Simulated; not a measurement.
# LuNaS2, PBE: a self-consistent calculation at fixed positions

Program: an electronic-structure code (development build), plane waves with its own PAW datasets. The cell is a slab in vacuum. It was generated, and needn't be a real material.

## Input

Lengths are in Å, energies in eV and positions fractional. Keys for the starting density, mixing and convergence are left out.

```yaml
crystal:
  lattice:
    - [3.88982, 0.0, 0.0]
    - [-1.674878, 6.731574, 0.0]
    - [0.0, 0.0, 13.827336]
  atoms:
    - { symbol: Lu, position: [0.653307, 0.454654, 0.098206] }
    - { symbol: Na, position: [0.450572, 0.990803, 0.21499] }
    - { symbol: S, position: [0.321665, 0.679957, 0.013976] }
    - { symbol: S, position: [0.038759, 0.254236, 0.153449] }
kpoints:
  mp_grid: { grid: [5, 3, 1], shift: [0.0, 0.0, 0.0] }
magnetization:
  spin_polarized: false
scf:
  occupations: { method: fermi_dirac }
  lower_state_search: "off"
hamiltonian:
  pseudopotentials: { kind: paw }
  xc: pbe
basis:
  ecutwfc: 420
```

## Result

- Free energy: -18026.5655 eV per cell, -4506.6414 eV per atom (its zero depends on the PAW datasets)
- Energy extrapolated to zero smearing: -18026.5605 eV per cell
- Valence electrons: 46
- k-points at the start of the run: 8
- Spin: not polarised

Electrons near each atom are the smooth valence density's integral over a sphere (radii in Å: Lu 1.40, Na 1.40, S 1.32). The spheres may overlap, only waves up to 11 Å⁻¹ are summed, and the values aren't ionic charges.

| Atom | Electrons |
|---|---|
| Lu 1 | 22.91 |
| Na 2 | 8.20 |
| S 3 | 5.21 |
| S 4 | 5.48 |

Long-wave Fourier components of the smooth valence density, as its integral over the cell times exp(-iG·r), in electrons:

| h k l | d, Å | Re | Im |
|---|---|---|---|
| 0 0 1 | 13.827 | 31.1 | -27.8 |
| 0 0 2 | 6.914 | 3.52 | -30.9 |
| 0 1 0 | 6.732 | -15.9 | -6.37 |
| 0 1 1 | 6.052 | -24.8 | 1.70 |
| 0 1 -1 | 6.052 | -10.6 | -7.93 |
| 0 1 2 | 4.823 | -24.3 | 19.7 |
| 0 1 -2 | 4.823 | -6.52 | -12.5 |
| 0 0 3 | 4.609 | -10.6 | -16.2 |
| 0 1 3 | 3.803 | -6.17 | 32.2 |
| 0 1 -3 | 3.803 | 4.60 | -15.8 |
| 1 0 0 | 3.775 | -15.6 | 9.17 |
| 1 -1 0 | 3.695 | -2.37 | -13.2 |
| 1 0 1 | 3.642 | -4.00 | 18.5 |
| 1 0 -1 | 3.642 | -15.5 | -1.65 |

This state isn't known to be the ground state.
